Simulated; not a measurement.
# MgZnAg2, PBE: a self-consistent calculation at fixed positions

Program: an electronic-structure code (development build), plane waves with its own PAW datasets. The cell is strained, with displaced atoms. It was generated, and needn't be a real material.

## Input

Lengths are in Å, energies in eV and positions fractional. Keys for the starting density, mixing and convergence are left out.

```yaml
crystal:
  lattice:
    - [0.005667, 3.177232, 3.198478]
    - [3.25737, -0.035482, 3.239627]
    - [3.247845, 3.208855, -0.025957]
  atoms:
    - { symbol: Mg, position: [0.985681, 0.039739, 0.968291] }
    - { symbol: Zn, position: [0.506496, 0.516635, 0.473724] }
    - { symbol: Ag, position: [0.27921, 0.19138, 0.267933] }
    - { symbol: Ag, position: [0.738845, 0.751793, 0.741551] }
kpoints:
  mp_grid: { grid: [5, 5, 5], shift: [0.5, 0.0, 0.5] }
magnetization:
  spin_polarized: false
scf:
  occupations: { method: fermi_dirac }
  lower_state_search: "off"
hamiltonian:
  pseudopotentials: { kind: paw }
  xc: pbe
basis:
  ecutwfc: 420
```

## Result

- Free energy: -20424.3844 eV per cell, -5106.0961 eV per atom (its zero depends on the PAW datasets)
- Energy extrapolated to zero smearing: -20424.3642 eV per cell
- Valence electrons: 60
- k-points at the start of the run: 63
- Spin: not polarised

Electrons near each atom are the smooth valence density's integral over a sphere (radii in Å: Mg 1.40, Zn 1.40, Ag 1.40). The spheres may overlap, only waves up to 11 Å⁻¹ are summed, and the values aren't ionic charges.

| Atom | Electrons |
|---|---|
| Mg 1 | 9.11 |
| Zn 2 | 11.21 |
| Ag 3 | 18.16 |
| Ag 4 | 18.14 |

Long-wave Fourier components of the smooth valence density, as its integral over the cell times exp(-iG·r), in electrons:

| h k l | d, Å | Re | Im |
|---|---|---|---|
| 0 1 0 | 3.764 | 3.57 | 0.03 |
| 0 0 1 | 3.749 | -4.05 | 0.07 |
| 1 1 1 | 3.709 | -1.04 | 0.17 |
| 1 0 0 | 3.700 | -5.27 | 1.29 |
| 0 1 1 | 3.250 | -10.1 | -3.79 |
| 1 1 0 | 3.232 | -10.4 | -5.69 |
| 1 0 1 | 3.210 | -10.1 | 5.44 |
| 0 1 -1 | 2.302 | 31.0 | -0.65 |
| 1 2 1 | 2.297 | 31.8 | 3.30 |
| 1 0 -1 | 2.286 | 32.6 | -2.64 |
| 1 -1 0 | 2.285 | 31.0 | -1.83 |
| 1 1 2 | 2.283 | 32.4 | 3.97 |
| 2 1 1 | 2.254 | 32.2 | 1.32 |
| 0 2 1 | 1.963 | -5.32 | -2.93 |

This state isn't known to be the ground state.
